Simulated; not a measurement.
# Ga2Si2La, r2SCAN with spin-orbit coupling: a self-consistent calculation at fixed positions

Program: an electronic-structure code (development build), plane waves with its own PAW datasets. The cell is a known structure type with other elements put in, at an estimated volume. It was generated, and needn't be a real material.

## Input

Lengths are in Å, energies in eV and positions fractional. Keys for the starting density, mixing and convergence are left out.

```yaml
crystal:
  lattice:
    - [0.0, 4.320368, 0.0]
    - [4.320368, 0.0, 0.0]
    - [2.160184, 2.160184, -5.175234]
  atoms:
    - { symbol: Ga, position: [0.75, 0.25, 0.5] }
    - { symbol: Ga, position: [0.25, 0.75, 0.5] }
    - { symbol: Si, position: [0.375, 0.375, 0.25] }
    - { symbol: Si, position: [0.625, 0.625, 0.75] }
    - { symbol: La, position: [0.0, 0.0, 0.0] }
kpoints:
  mp_grid: { grid: [5, 5, 4], shift: [0.5, 0.5, 0.5] }
magnetization:
  noncollinear: true
  spin_orbit: true
scf:
  occupations: { method: fermi_dirac, width: 0.0213 }
hamiltonian:
  pseudopotentials: { kind: paw_fr }
  xc: r2scan
basis:
  ecutwfc: 500
```

## Result

- Free energy: -15105.5084 eV per cell, -3021.1017 eV per atom (its zero depends on the PAW datasets)
- Energy extrapolated to zero smearing: -15105.5070 eV per cell
- Valence electrons: 45
- k-points at the start of the run: 30
- Spin: spinor wavefunctions, with every site's spin moment under 0.01 μB

Electrons near each atom are the smooth valence density's integral over a sphere (radii in Å: Ga 1.40, Si 1.40, La 1.40). The spheres may overlap, only waves up to 11 Å⁻¹ are summed, and the values aren't ionic charges.

| Atom | Electrons |
|---|---|
| Ga 1 | 12.25 |
| Ga 2 | 12.25 |
| Si 3 | 3.46 |
| Si 4 | 3.46 |
| La 5 | 8.22 |

Long-wave Fourier components of the smooth valence density, as its integral over the cell times exp(-iG·r), in electrons:

| h k l | d, Å | Re | Im |
|---|---|---|---|
| 0 0 1 | 5.175 | -15.1 | 0.00 |
| 0 1 0 | 3.987 | 3.10 | 0.00 |
| 0 1 1 | 3.987 | 3.08 | 0.00 |
| 1 0 0 | 3.987 | 3.10 | 0.00 |
| 1 0 1 | 3.987 | 3.08 | 0.00 |
| 1 1 1 | 3.055 | -12.1 | 0.00 |
| 1 -1 0 | 3.055 | -12.1 | 0.00 |
| 0 1 2 | 2.696 | 4.29 | 0.00 |
| 0 1 -1 | 2.696 | 4.29 | 0.00 |
| 1 0 2 | 2.696 | 4.29 | 0.00 |
| 1 0 -1 | 2.696 | 4.29 | 0.00 |
| 1 1 0 | 2.631 | 19.9 | 0.00 |
| 1 1 2 | 2.631 | 19.9 | 0.00 |
| 1 -1 1 | 2.631 | 19.9 | 0.00 |

This state isn't known to be the ground state.
